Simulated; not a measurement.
# Dy3Al6, PBE +U: a self-consistent calculation at fixed positions

Program: an electronic-structure code (development build), plane waves with its own PAW datasets. The cell is a known structure type with other elements put in, at an estimated volume. It was generated, and needn't be a real material.

## Input

Lengths are in Å, energies in eV and positions fractional. Keys for the starting density, mixing and convergence are left out.

```yaml
crystal:
  lattice:
    - [5.08125389, 0.0, 0.0]
    - [-2.54062744, 4.40049971, 0.0]
    - [0.0, 0.0, 7.07798915]
  atoms:
    - { symbol: Dy, position: [0.5, 0.5, 0.1667], spin: 5.0 }
    - { symbol: Dy, position: [0.0, 0.5, 0.83337], spin: 5.0 }
    - { symbol: Dy, position: [0.5, 0.0, 0.50003], spin: 5.0 }
    - { symbol: Al, position: [0.8382, 0.1618, 0.1667] }
    - { symbol: Al, position: [0.6764, 0.8382, 0.83337] }
    - { symbol: Al, position: [0.8382, 0.6764, 0.50003] }
    - { symbol: Al, position: [0.1618, 0.8382, 0.1667] }
    - { symbol: Al, position: [0.3236, 0.1618, 0.83337] }
    - { symbol: Al, position: [0.1618, 0.3236, 0.50003] }
kpoints:
  mp_grid: { grid: [4, 4, 3], shift: [0.0, 0.0, 0.5] }
magnetization:
  spin_polarized: true
scf:
  occupations: { method: cold, width: 0.0737 }
hamiltonian:
  pseudopotentials: { kind: paw }
  xc: pbe
  hubbard:
    projectors: all-electron-ortho-atomic
    sites: [{ species: Dy, l: f, u_eff: 5.47 }]
basis:
  ecutwfc: 420
```

## Result

- Free energy: -35036.9568 eV per cell, -3892.9952 eV per atom (its zero depends on the PAW datasets)
- Energy extrapolated to zero smearing: -35036.9565 eV per cell
- Valence electrons: 78
- k-points at the start of the run: 8
- Spin: collinear
- Total spin moment of the cell: about 18.0 μB

Electrons near each atom are the smooth valence density's integral over a sphere (radii in Å: Dy 1.40, Al 1.40). The spheres may overlap, only waves up to 11 Å⁻¹ are summed, and the values aren't ionic charges. The spin moments are the program's own, from other spheres that don't overlap.

| Atom | Electrons | Spin moment, μB |
|---|---|---|
| Dy 1 | 18.16 | 5.28 |
| Dy 2 | 18.16 | 5.28 |
| Dy 3 | 18.16 | 5.28 |
| Al 4 | 2.28 | 0.09 |
| Al 5 | 2.28 | 0.09 |
| Al 6 | 2.28 | 0.09 |
| Al 7 | 2.28 | 0.09 |
| Al 8 | 2.28 | 0.09 |
| Al 9 | 2.28 | 0.09 |

Long-wave Fourier components of the smooth valence density, as its integral over the cell times exp(-iG·r), in electrons:

| h k l | d, Å | Re | Im |
|---|---|---|---|
| 0 1 0 | 4.401 | -13.9 | 0.00 |
| 1 -1 0 | 4.401 | -13.9 | 0.00 |
| 1 0 0 | 4.401 | -13.9 | 0.00 |
| 0 1 1 | 3.737 | -26.8 | 0.01 |
| 0 1 -1 | 3.737 | -26.8 | -0.01 |
| 1 -1 1 | 3.737 | 13.4 | -23.2 |
| 1 -1 -1 | 3.737 | 13.4 | 23.2 |
| 1 0 1 | 3.737 | 13.4 | 23.2 |
| 1 0 -1 | 3.737 | 13.4 | -23.2 |
| 0 1 2 | 2.758 | 22.7 | -0.01 |
| 0 1 -2 | 2.758 | 22.7 | 0.01 |
| 1 0 2 | 2.758 | -11.3 | 19.6 |
| 1 0 -2 | 2.758 | -11.3 | -19.6 |
| 1 -1 2 | 2.758 | -11.3 | -19.6 |

This state isn't known to be the ground state. An open f shell has many self-consistent states, and a run often ends in a higher one.
